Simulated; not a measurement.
# Na6P2Se8CoSiCu2S4, r2SCAN: a self-consistent calculation at fixed positions

Program: an electronic-structure code (development build), plane waves with its own PAW datasets. The cell is a stack of two films. It was generated, and needn't be a real material.

## Input

Lengths are in Å, energies in eV and positions fractional. Keys for the starting density, mixing and convergence are left out.

```yaml
crystal:
  lattice:
    - [7.495309, 0.070135, 0.011397]
    - [-0.065569, -7.090661, 0.022394]
    - [0.017011, -0.035752, 11.307027]
  atoms:
    - { symbol: Na, position: [0.791127, 0.268329, 0.518374] }
    - { symbol: Na, position: [0.28785, 0.401371, 0.169661] }
    - { symbol: Na, position: [0.278926, 0.905916, 0.174192] }
    - { symbol: Na, position: [0.795032, 0.761931, 0.516186] }
    - { symbol: Na, position: [0.792167, 0.832823, 0.168522] }
    - { symbol: Na, position: [0.294502, 0.336847, 0.518664] }
    - { symbol: P, position: [0.810418, 0.337658, 0.171584] }
    - { symbol: P, position: [0.295122, 0.835633, 0.521521] }
    - { symbol: Se, position: [0.098796, 0.999912, 0.415985] }
    - { symbol: Se, position: [0.129095, 0.671845, 0.660691] }
    - { symbol: Se, position: [0.480768, 0.007681, 0.633752] }
    - { symbol: Se, position: [0.457362, 0.683882, 0.399215] }
    - { symbol: Se, position: [0.603235, 0.175035, 0.286729] }
    - { symbol: Se, position: [0.649888, 0.514199, 0.049112] }
    - { symbol: Se, position: [0.989563, 0.160758, 0.071812] }
    - { symbol: Se, position: [0.961995, 0.507546, 0.303672] }
    - { symbol: Co, position: [0.32029, 0.187766, 0.871916] }
    - { symbol: Si, position: [0.81606, 0.17963, 0.873276] }
    - { symbol: Cu, position: [0.069718, 0.679751, 0.870144] }
    - { symbol: Cu, position: [0.590883, 0.685644, 0.867238] }
    - { symbol: S, position: [0.819363, 0.860718, 0.805548] }
    - { symbol: S, position: [0.06315, 0.334089, 0.804398] }
    - { symbol: S, position: [0.324853, 0.825655, 0.790404] }
    - { symbol: S, position: [0.609934, 0.326592, 0.797189] }
kpoints:
  mp_grid: { grid: [3, 3, 2], shift: [0.0, 0.0, 0.0] }
magnetization:
  spin_polarized: false
scf:
  occupations: { method: gaussian, width: 0.0149 }
  lower_state_search: "off"
hamiltonian:
  pseudopotentials: { kind: paw }
  xc: r2scan
basis:
  ecutwfc: 500
```

## Result

- Free energy: -76938.0351 eV per cell, -3205.7515 eV per atom (its zero depends on the PAW datasets)
- Energy extrapolated to zero smearing: -76938.0343 eV per cell
- Valence electrons: 275
- k-points at the start of the run: 10
- Spin: not polarised

Electrons near each atom are the smooth valence density's integral over a sphere (radii in Å: Na 1.40, P 1.39, Se 1.40, Co 1.39, Si 1.40, Cu 1.40, S 1.32). The spheres may overlap, only waves up to 11 Å⁻¹ are summed, and the values aren't ionic charges.

| Atom | Electrons |
|---|---|
| Na 1 | 8.15 |
| Na 2 | 8.20 |
| Na 3 | 8.13 |
| Na 4 | 8.20 |
| Na 5 | 8.21 |
| Na 6 | 8.18 |
| P 7 | 4.97 |
| P 8 | 5.04 |
| Se 9 | 15.11 |
| Se 10 | 15.20 |
| Se 11 | 15.16 |
| Se 12 | 15.19 |
| Se 13 | 15.05 |
| Se 14 | 15.20 |
| Se 15 | 15.19 |
| Se 16 | 15.11 |
| Co 17 | 16.11 |
| Si 18 | 3.45 |
| Cu 19 | 18.44 |
| Cu 20 | 18.51 |
| S 21 | 5.35 |
| S 22 | 5.35 |
| S 23 | 5.36 |
| S 24 | 5.44 |

Long-wave Fourier components of the smooth valence density, as its integral over the cell times exp(-iG·r), in electrons:

| h k l | d, Å | Re | Im |
|---|---|---|---|
| 0 0 1 | 11.307 | 5.80 | 6.52 |
| 1 0 0 | 7.494 | -0.70 | -8.01 |
| 0 1 0 | 7.090 | -5.33 | 16.8 |
| 1 0 1 | 6.256 | 25.8 | 5.51 |
| 1 0 -1 | 6.238 | -15.7 | 22.7 |
| 0 1 1 | 6.024 | -45.2 | -6.55 |
| 0 1 -1 | 5.989 | 7.82 | -11.3 |
| 0 0 2 | 5.653 | -7.26 | 29.9 |
| 1 -1 0 | 5.199 | -6.79 | -16.4 |
| 1 1 0 | 5.103 | -6.14 | -12.0 |
| 1 -1 -1 | 4.728 | 22.2 | 3.22 |
| 1 -1 1 | 4.719 | 39.1 | -11.3 |
| 1 1 1 | 4.663 | -17.1 | -34.2 |
| 1 1 -1 | 4.640 | 14.3 | 5.12 |

This state isn't known to be the ground state.
